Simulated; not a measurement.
# BrNC7H4, a composed functional: a self-consistent calculation at fixed positions

Program: an electronic-structure code (development build), plane waves with its own PAW datasets. The cell is strained, with displaced atoms. It was generated, and needn't be a real material.

## Input

Lengths are in Å, energies in eV and positions fractional. Keys for the starting density, mixing and convergence are left out.

```yaml
crystal:
  lattice:
    - [4.791003, 4.297922, 0.117861]
    - [4.847643, -4.360992, -0.151539]
    - [0.036142, -0.130293, -4.069547]
  atoms:
    - { symbol: Br, position: [0.104593, 0.099203, 0.007389] }
    - { symbol: "N", position: [0.763858, 0.773322, 0.83968] }
    - { symbol: C, position: [0.282206, 0.282999, 0.218847] }
    - { symbol: C, position: [0.478387, 0.197849, 0.274621] }
    - { symbol: C, position: [0.200729, 0.480389, 0.30041] }
    - { symbol: H, position: [0.552212, 0.041435, 0.227155] }
    - { symbol: H, position: [0.051714, 0.535603, 0.22734] }
    - { symbol: C, position: [0.613213, 0.332972, 0.444544] }
    - { symbol: C, position: [0.31848, 0.623439, 0.467618] }
    - { symbol: H, position: [0.766209, 0.261511, 0.51457] }
    - { symbol: H, position: [0.271361, 0.773985, 0.518265] }
    - { symbol: C, position: [0.531848, 0.542071, 0.521945] }
    - { symbol: C, position: [0.657397, 0.673684, 0.675844] }
kpoints:
  mp_grid: { grid: [3, 3, 5], shift: [0.0, 0.0, 0.0] }
magnetization:
  spin_polarized: false
scf:
  occupations: { method: tetrahedron }
  lower_state_search: "off"
hamiltonian:
  pseudopotentials: { kind: paw }
  xc: { exchange: r2scan, correlation: pbesol }
basis:
  ecutwfc: 500
```

## Result

- Free energy: -5015.0707 eV per cell, -385.7747 eV per atom (its zero depends on the PAW datasets)
- Valence electrons: 44
- k-points at the start of the run: 23
- Spin: not polarised

Electrons near each atom are the smooth valence density's integral over a sphere (radii in Å: Br 1.40, N 1.02, C 1.06, H 0.66). The spheres may overlap, only waves up to 11 Å⁻¹ are summed, and the values aren't ionic charges.

| Atom | Electrons |
|---|---|
| Br 1 | 6.19 |
| N 2 | 5.17 |
| C 3 | 4.59 |
| C 4 | 4.66 |
| C 5 | 4.68 |
| H 6 | 0.84 |
| H 7 | 0.97 |
| C 8 | 4.44 |
| C 9 | 4.60 |
| H 10 | 0.90 |
| H 11 | 0.95 |
| C 12 | 4.74 |
| C 13 | 4.83 |

Long-wave Fourier components of the smooth valence density, as its integral over the cell times exp(-iG·r), in electrons:

| h k l | d, Å | Re | Im |
|---|---|---|---|
| 0 1 0 | 6.476 | -6.94 | -2.63 |
| 1 0 0 | 6.396 | -7.62 | -3.45 |
| 1 1 0 | 4.819 | -0.91 | 1.97 |
| 1 -1 0 | 4.323 | 11.8 | 0.62 |
| 0 0 1 | 4.063 | -5.37 | -5.30 |
| 0 1 1 | 3.530 | -1.14 | 0.55 |
| 1 0 -1 | 3.492 | 19.6 | -2.28 |
| 1 0 1 | 3.371 | -1.19 | 1.24 |
| 0 1 -1 | 3.360 | 20.2 | -3.22 |
| 0 2 0 | 3.238 | -4.76 | -5.85 |
| 2 0 0 | 3.198 | -4.73 | -6.42 |
| 1 1 1 | 3.125 | -0.73 | -2.23 |
| 1 1 -1 | 3.088 | -15.5 | -2.91 |
| 1 -1 -1 | 3.058 | 5.08 | -5.74 |

This state isn't known to be the ground state.
